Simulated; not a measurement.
# LaIr3B2, PBE with spin-orbit coupling: a self-consistent calculation at fixed positions

Program: an electronic-structure code (development build), plane waves with its own PAW datasets. The cell is strained, with displaced atoms. It was generated, and needn't be a real material.

## Input

Lengths are in Å, energies in eV and positions fractional. Keys for the starting density, mixing and convergence are left out.

```yaml
crystal:
  lattice:
    - [5.653427, -0.002631, 0.006707]
    - [-2.828992, 4.915004, -0.008355]
    - [0.00377, -0.003246, 3.18897]
  atoms:
    - { symbol: La, position: [0.997313, 0.98603, 0.995169] }
    - { symbol: Ir, position: [0.497204, 0.001396, 0.517256] }
    - { symbol: Ir, position: [0.499127, 0.495882, 0.51278] }
    - { symbol: Ir, position: [0.008288, 0.501403, 0.504769] }
    - { symbol: B, position: [0.331474, 0.656471, 0.98489] }
    - { symbol: B, position: [0.653371, 0.330881, 0.004281] }
kpoints:
  mp_grid: { grid: [4, 4, 6], shift: [0.0, 0.5, 0.5] }
magnetization:
  noncollinear: true
  spin_orbit: true
scf:
  occupations: { method: gaussian, width: 0.0777 }
hamiltonian:
  pseudopotentials: { kind: paw_fr }
  xc: pbe
basis:
  ecutwfc: 420
```

## Result

- Free energy: -42472.2259 eV per cell, -7078.7043 eV per atom (its zero depends on the PAW datasets)
- Energy extrapolated to zero smearing: -42472.2226 eV per cell
- Valence electrons: 68
- k-points at the start of the run: 48
- Spin: spinor wavefunctions, with every site's spin moment under 0.01 μB

Electrons near each atom are the smooth valence density's integral over a sphere (radii in Å: La 1.40, Ir 1.40, B 1.15). The spheres may overlap, only waves up to 11 Å⁻¹ are summed, and the values aren't ionic charges.

| Atom | Electrons |
|---|---|
| La 1 | 8.30 |
| Ir 2 | 16.08 |
| Ir 3 | 16.16 |
| Ir 4 | 16.08 |
| B 5 | 2.97 |
| B 6 | 2.93 |

Long-wave Fourier components of the smooth valence density, as its integral over the cell times exp(-iG·r), in electrons:

| h k l | d, Å | Re | Im |
|---|---|---|---|
| 0 1 0 | 4.914 | -8.81 | 0.19 |
| 1 -1 0 | 4.902 | -8.46 | -0.59 |
| 1 0 0 | 4.898 | -8.84 | -1.03 |
| 0 0 1 | 3.189 | -24.0 | 2.58 |
| 1 -2 0 | 2.836 | -3.62 | -0.87 |
| 1 1 0 | 2.833 | -3.57 | 1.39 |
| 2 -1 0 | 2.827 | -3.55 | 1.41 |
| 0 1 -1 | 2.678 | 11.0 | 0.43 |
| 1 -1 1 | 2.677 | 10.9 | -0.66 |
| 1 0 1 | 2.674 | 10.9 | -0.69 |
| 0 1 1 | 2.672 | 10.7 | 0.49 |
| 1 0 -1 | 2.671 | 10.6 | 2.01 |
| 1 -1 -1 | 2.669 | 11.0 | 0.25 |
| 0 2 0 | 2.457 | 25.2 | 0.48 |

This state isn't known to be the ground state.
